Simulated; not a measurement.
# BiCsRu2, r2SCAN: a self-consistent calculation at fixed positions

Program: an electronic-structure code (development build), plane waves with its own PAW datasets. The cell is a known structure type with other elements put in, then strained and with its atoms displaced. It was generated, and needn't be a real material.

## Input

Lengths are in Å, energies in eV and positions fractional. Keys for the starting density, mixing and convergence are left out.

```yaml
crystal:
  lattice:
    - [4.150434, 0.067775, -0.026183]
    - [-2.016522, 3.584985, 0.01086]
    - [-2.102784, 1.167762, 7.38261]
  atoms:
    - { symbol: Bi, position: [0.479957, 0.487928, 0.522282] }
    - { symbol: Cs, position: [0.010089, 0.978923, 0.010128] }
    - { symbol: Ru, position: [0.204109, 0.740452, 0.733804] }
    - { symbol: Ru, position: [0.71337, 0.181562, 0.284495] }
kpoints:
  mp_grid: { grid: [5, 5, 3], shift: [0.0, 0.0, 0.0] }
magnetization:
  spin_polarized: false
scf:
  occupations: { method: cold, width: 0.0181 }
  lower_state_search: "off"
hamiltonian:
  pseudopotentials: { kind: paw }
  xc: r2scan
basis:
  ecutwfc: 500
```

## Result

- Free energy: -29872.0871 eV per cell, -7468.0218 eV per atom (its zero depends on the PAW datasets)
- Energy extrapolated to zero smearing: -29872.0870 eV per cell
- Valence electrons: 56
- k-points at the start of the run: 38
- Spin: not polarised

Electrons near each atom are the smooth valence density's integral over a sphere (radii in Å: Bi 1.40, Cs 1.40, Ru 1.40). The spheres may overlap, only waves up to 11 Å⁻¹ are summed, and the values aren't ionic charges.

| Atom | Electrons |
|---|---|
| Bi 1 | 12.83 |
| Cs 2 | 6.74 |
| Ru 3 | 14.94 |
| Ru 4 | 14.87 |

Long-wave Fourier components of the smooth valence density, as its integral over the cell times exp(-iG·r), in electrons:

| h k l | d, Å | Re | Im |
|---|---|---|---|
| 0 0 1 | 7.370 | -10.5 | 1.66 |
| 0 0 2 | 3.685 | -8.18 | -0.70 |
| 1 0 0 | 3.595 | -4.68 | -1.28 |
| 0 1 0 | 3.571 | -1.36 | 0.83 |
| 1 -1 -1 | 3.510 | -6.42 | -2.33 |
| 1 0 -1 | 3.478 | -8.04 | -4.40 |
| 0 1 1 | 3.437 | -8.61 | -4.41 |
| 1 -1 0 | 3.369 | -8.55 | -0.57 |
| 1 0 1 | 3.030 | 29.7 | 3.41 |
| 0 1 -1 | 3.028 | 28.2 | 7.77 |
| 1 -1 -2 | 3.001 | 29.5 | 4.83 |
| 1 0 -2 | 2.831 | 0.74 | -0.79 |
| 0 1 2 | 2.799 | -2.19 | 1.81 |
| 1 -1 1 | 2.754 | 1.83 | -0.25 |

This state isn't known to be the ground state.
